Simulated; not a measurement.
# O6Sr2BrRe, r2SCAN: a self-consistent calculation at fixed positions

Program: an electronic-structure code (development build), plane waves with its own PAW datasets. The cell is a known structure type with other elements put in, then strained and with its atoms displaced. It was generated, and needn't be a real material.

## Input

Lengths are in Å, energies in eV and positions fractional. Keys for the starting density, mixing and convergence are left out.

```yaml
crystal:
  lattice:
    - [0.244501, 3.952698, 3.885997]
    - [4.19899, 0.008434, 4.122064]
    - [4.208149, 4.197923, -0.000725]
  atoms:
    - { symbol: O, position: [0.740047, 0.266597, 0.243862] }
    - { symbol: O, position: [0.247928, 0.746433, 0.243062] }
    - { symbol: O, position: [0.249572, 0.738057, 0.756486] }
    - { symbol: O, position: [0.73002, 0.270868, 0.753281] }
    - { symbol: O, position: [0.217631, 0.244964, 0.768414] }
    - { symbol: O, position: [0.736711, 0.754845, 0.264877] }
    - { symbol: Sr, position: [0.249407, 0.240361, 0.248046] }
    - { symbol: Sr, position: [0.753169, 0.755636, 0.747499] }
    - { symbol: Br, position: [0.514882, 0.50245, 0.502244] }
    - { symbol: Re, position: [0.994966, 0.998467, 0.998487] }
kpoints:
  mp_grid: { grid: [4, 4, 4], shift: [0.0, 0.0, 0.0] }
magnetization:
  spin_polarized: false
scf:
  occupations: { method: fermi_dirac }
  lower_state_search: "off"
hamiltonian:
  pseudopotentials: { kind: paw }
  xc: r2scan
basis:
  ecutwfc: 500
```

## Result

- Free energy: -24192.5901 eV per cell, -2419.2590 eV per atom (its zero depends on the PAW datasets)
- Energy extrapolated to zero smearing: -24192.4943 eV per cell
- Valence electrons: 78
- k-points at the start of the run: 36
- Spin: not polarised

Electrons near each atom are the smooth valence density's integral over a sphere (radii in Å: O 0.95, Sr 1.40, Br 1.40, Re 1.40). The spheres may overlap, only waves up to 11 Å⁻¹ are summed, and the values aren't ionic charges.

| Atom | Electrons |
|---|---|
| O 1 | 5.67 |
| O 2 | 5.68 |
| O 3 | 5.71 |
| O 4 | 5.72 |
| O 5 | 5.73 |
| O 6 | 5.74 |
| Sr 7 | 7.98 |
| Sr 8 | 7.98 |
| Br 9 | 6.73 |
| Re 10 | 14.10 |

Long-wave Fourier components of the smooth valence density, as its integral over the cell times exp(-iG·r), in electrons:

| h k l | d, Å | Re | Im |
|---|---|---|---|
| 0 0 1 | 4.769 | 7.67 | 0.12 |
| 1 1 1 | 4.768 | 7.23 | 1.05 |
| 0 1 0 | 4.760 | 5.96 | 0.21 |
| 1 0 0 | 4.399 | 6.47 | 0.71 |
| 0 1 1 | 4.070 | 12.2 | -1.61 |
| 1 0 1 | 4.059 | 12.3 | -0.15 |
| 1 1 0 | 3.994 | 12.5 | -1.15 |
| 1 1 2 | 2.972 | 10.7 | -0.60 |
| 1 2 1 | 2.942 | 10.5 | -0.16 |
| 0 1 -1 | 2.938 | 10.6 | -0.47 |
| 1 -1 0 | 2.785 | 9.50 | -0.42 |
| 1 0 -1 | 2.767 | 9.52 | -2.09 |
| 2 1 1 | 2.764 | 9.42 | -1.67 |
| 1 2 2 | 2.523 | 8.22 | 0.65 |

This state isn't known to be the ground state.
